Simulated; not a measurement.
# P12Co4, PBE: a self-consistent calculation at fixed positions

Program: an electronic-structure code (development build), plane waves with its own PAW datasets. The cell is strained, with displaced atoms. It was generated, and needn't be a real material.

## Input

Lengths are in Å, energies in eV and positions fractional. Keys for the starting density, mixing and convergence are left out.

```yaml
crystal:
  lattice:
    - [-3.979536, 3.915948, 3.952807]
    - [3.933189, -3.965568, 3.95608]
    - [3.912802, 3.898834, -4.002427]
  atoms:
    - { symbol: P, position: [0.503936, 0.114097, 0.347481] }
    - { symbol: P, position: [0.80962, 0.149319, 0.663055] }
    - { symbol: P, position: [0.519836, 0.854967, 0.668322] }
    - { symbol: P, position: [0.167113, 0.856526, 0.332683] }
    - { symbol: P, position: [0.375364, 0.516637, 0.142194] }
    - { symbol: P, position: [0.600879, 0.790736, 0.115494] }
    - { symbol: P, position: [0.697509, 0.511471, 0.867145] }
    - { symbol: P, position: [0.318214, 0.194374, 0.852977] }
    - { symbol: P, position: [0.153868, 0.358879, 0.490697] }
    - { symbol: P, position: [0.151876, 0.606315, 0.813999] }
    - { symbol: P, position: [0.854725, 0.641985, 0.512824] }
    - { symbol: P, position: [0.868611, 0.390725, 0.218838] }
    - { symbol: Co, position: [0.512545, 0.542388, 0.460403] }
    - { symbol: Co, position: [0.000153, 0.992073, 0.4951] }
    - { symbol: Co, position: [0.532357, 0.017713, 0.008121] }
    - { symbol: Co, position: [0.016912, 0.547654, 0.044139] }
kpoints:
  mp_grid: { grid: [3, 3, 4], shift: [0.0, 0.5, 0.0] }
magnetization:
  spin_polarized: false
scf:
  occupations: { method: fermi_dirac }
  lower_state_search: "off"
hamiltonian:
  pseudopotentials: { kind: paw }
  xc: pbe
basis:
  ecutwfc: 420
```

## Result

- Free energy: -29574.9316 eV per cell, -1848.4332 eV per atom (its zero depends on the PAW datasets)
- Energy extrapolated to zero smearing: -29574.8730 eV per cell
- Valence electrons: 128
- k-points at the start of the run: 19
- Spin: not polarised

Electrons near each atom are the smooth valence density's integral over a sphere (radii in Å: P 1.39, Co 1.39). The spheres may overlap, only waves up to 11 Å⁻¹ are summed, and the values aren't ionic charges.

| Atom | Electrons |
|---|---|
| P 1 | 4.61 |
| P 2 | 4.66 |
| P 3 | 4.86 |
| P 4 | 5.31 |
| P 5 | 5.44 |
| P 6 | 5.09 |
| P 7 | 4.73 |
| P 8 | 4.70 |
| P 9 | 4.59 |
| P 10 | 4.77 |
| P 11 | 4.94 |
| P 12 | 4.98 |
| Co 13 | 17.61 |
| Co 14 | 17.47 |
| Co 15 | 17.49 |
| Co 16 | 18.16 |

Long-wave Fourier components of the smooth valence density, as its integral over the cell times exp(-iG·r), in electrons:

| h k l | d, Å | Re | Im |
|---|---|---|---|
| 1 0 -1 | 5.603 | -5.66 | -0.96 |
| 0 1 -1 | 5.594 | -8.33 | -7.26 |
| 1 -1 0 | 5.584 | -5.50 | 1.82 |
| 0 1 0 | 5.536 | -4.79 | 8.84 |
| 1 0 0 | 5.523 | -3.22 | 2.81 |
| 0 0 1 | 5.489 | -3.21 | -8.96 |
| 1 1 -1 | 3.954 | -49.4 | 13.4 |
| 1 -1 -1 | 3.922 | -49.6 | -4.01 |
| 1 -1 1 | 3.907 | -52.7 | -1.24 |
| 1 1 -2 | 3.235 | -6.46 | -7.36 |
| 2 -1 -1 | 3.229 | -1.21 | -9.72 |
| 0 2 -1 | 3.228 | -0.49 | 2.15 |
| 2 0 -1 | 3.226 | -2.19 | 5.27 |
| 1 -2 1 | 3.224 | -4.83 | 14.7 |

This state isn't known to be the ground state.
